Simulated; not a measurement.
# O2Li, a composed functional: a self-consistent calculation at fixed positions

Program: an electronic-structure code (development build), plane waves with its own PAW datasets. The system is an isolated atom, molecule or cluster in a periodic box.

## Input

Lengths are in Å, energies in eV and positions fractional. Keys for the starting density, mixing and convergence are left out.

```yaml
crystal:
  lattice:
    - [13.107096, 0.0, 0.0]
    - [0.0, 13.611792, 0.0]
    - [0.0, 0.0, 12.183351]
  atoms:
    - { symbol: O, position: [0.434184486, 0.418085866, 0.529689131] }
    - { symbol: O, position: [0.565815514, 0.581914134, 0.467104468] }
    - { symbol: Li, position: [0.448821888, 0.551412865, 0.532895532] }
kpoints:
  mp_grid: { grid: [1, 1, 1], shift: [0.0, 0.0, 0.0] }
magnetization:
  spin_polarized: false
scf:
  occupations: { method: fermi_dirac, width: 0.0363 }
  lower_state_search: "off"
hamiltonian:
  pseudopotentials: { kind: paw }
  xc: { exchange: { pbe: 0.18, rpbe: 0.82 }, correlation: pbesol }
basis:
  ecutwfc: 420
```

## Result

- Free energy: -1337.3028 eV per cell, -445.7676 eV per atom (its zero depends on the PAW datasets)
- Energy extrapolated to zero smearing: -1337.2445 eV per cell
- Valence electrons: 15
- k-points at the start of the run: 1
- Spin: not polarised

Electrons near each atom are the smooth valence density's integral over a sphere (radii in Å: O 0.95, Li 1.40). The spheres may overlap, only waves up to 11 Å⁻¹ are summed, and the values aren't ionic charges.

| Atom | Electrons |
|---|---|
| O 1 | 5.19 |
| O 2 | 5.20 |
| Li 3 | 3.52 |

Long-wave Fourier components of the smooth valence density, as its integral over the cell times exp(-iG·r), in electrons:

| h k l | d, Å | Re | Im |
|---|---|---|---|
| 0 1 0 | 13.612 | -13.0 | 0.72 |
| 1 0 0 | 13.107 | -13.5 | -0.70 |
| 0 0 1 | 12.183 | -14.4 | 0.33 |
| 1 1 0 | 9.441 | 9.57 | -0.01 |
| 1 -1 0 | 9.441 | 13.9 | 1.34 |
| 0 1 1 | 9.078 | 13.5 | -1.01 |
| 0 1 -1 | 9.078 | 11.4 | -0.36 |
| 1 0 1 | 8.924 | 14.0 | 0.37 |
| 1 0 -1 | 8.924 | 11.9 | 1.01 |
| 1 1 1 | 7.463 | -11.0 | 0.37 |
| 1 1 -1 | 7.463 | -7.32 | -0.39 |
| 1 -1 1 | 7.463 | -13.4 | -1.05 |
| 1 -1 -1 | 7.463 | -13.3 | -1.54 |
| 0 2 0 | 6.806 | 7.84 | -1.33 |

This state isn't known to be the ground state.
